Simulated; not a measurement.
# Bi2Fe2O6, PBE +U: a self-consistent calculation at fixed positions

Program: an electronic-structure code (development build), plane waves with its own PAW datasets. The cell matches entry 2102916 of the Crystallography Open Database, at 1.006 times its volume per atom.

## Input

Lengths are in Å, energies in eV and positions fractional. Keys for the starting density, mixing and convergence are left out.

```yaml
crystal:
  lattice:
    - [2.80815278, 1.62129066, 4.66164906]
    - [-2.80815278, 1.62129066, 4.66164906]
    - [0.0, -3.2425713, 4.66164906]
  atoms:
    - { symbol: Bi, position: [0.0, 0.0, 0.0] }
    - { symbol: Bi, position: [0.5, 0.5, 0.5] }
    - { symbol: Fe, position: [0.22182, 0.22182, 0.22182] }
    - { symbol: Fe, position: [0.72182, 0.72182, 0.72182] }
    - { symbol: O, position: [0.40214, 0.52234, 0.93644] }
    - { symbol: O, position: [0.93644, 0.40214, 0.52234] }
    - { symbol: O, position: [0.52234, 0.93644, 0.40214] }
    - { symbol: O, position: [0.43644, 0.02234, 0.90214] }
    - { symbol: O, position: [0.02234, 0.90214, 0.43644] }
    - { symbol: O, position: [0.90214, 0.43644, 0.02234] }
kpoints:
  mp_grid: { grid: [4, 4, 4], shift: [0.5, 0.5, 0.5] }
magnetization:
  spin_polarized: true
scf:
  occupations: { method: fermi_dirac }
hamiltonian:
  pseudopotentials: { kind: paw }
  xc: pbe
  hubbard:
    projectors: all-electron-ortho-atomic
    sites: [{ species: Fe, l: d, u_eff: 6.26 }]
basis:
  ecutwfc: 420
```

## Result

- Free energy: -37151.0801 eV per cell, -3715.1080 eV per atom (its zero depends on the PAW datasets)
- Energy extrapolated to zero smearing: -37151.0801 eV per cell
- Valence electrons: 98
- k-points at the start of the run: 32 (the crystal's symmetry wasn't imposed)
- Spin: collinear
- Total spin moment of the cell: about 0.0 μB

Electrons near each atom are the smooth valence density's integral over a sphere (radii in Å: Bi 1.40, Fe 1.40, O 0.95). The spheres may overlap, only waves up to 11 Å⁻¹ are summed, and the values aren't ionic charges. The spin moments are the program's own, from other spheres that don't overlap.

| Atom | Electrons | Spin moment, μB |
|---|---|---|
| Bi 1 | 12.61 | 0.00 |
| Bi 2 | 12.61 | 0.00 |
| Fe 3 | 15.70 | 3.89 |
| Fe 4 | 15.70 | -3.89 |
| O 5 | 5.68 | 0.04 |
| O 6 | 5.68 | 0.04 |
| O 7 | 5.68 | 0.04 |
| O 8 | 5.68 | -0.04 |
| O 9 | 5.68 | -0.04 |
| O 10 | 5.68 | -0.04 |

Long-wave Fourier components of the smooth valence density, as its integral over the cell times exp(-iG·r), in electrons:

| h k l | d, Å | Re | Im |
|---|---|---|---|
| 1 1 0 | 3.993 | -10.1 | -15.5 |
| 0 1 1 | 3.993 | -10.1 | -15.5 |
| 1 0 1 | 3.993 | -10.1 | -15.5 |
| 1 2 1 | 2.839 | 26.5 | 7.98 |
| 2 1 1 | 2.839 | 26.5 | 7.98 |
| 1 1 2 | 2.839 | 26.5 | 7.98 |
| 1 -1 0 | 2.808 | 26.4 | 0.00 |
| 0 1 -1 | 2.808 | 26.4 | 0.00 |
| 1 0 -1 | 2.808 | 26.4 | 0.00 |
| 1 2 0 | 2.405 | -8.23 | 6.83 |
| 2 1 0 | 2.405 | 8.23 | -6.83 |
| 0 2 1 | 2.405 | 8.23 | -6.83 |
| 2 0 1 | 2.405 | -8.23 | 6.83 |
| 0 1 2 | 2.405 | -8.23 | 6.83 |

This state isn't known to be the ground state.
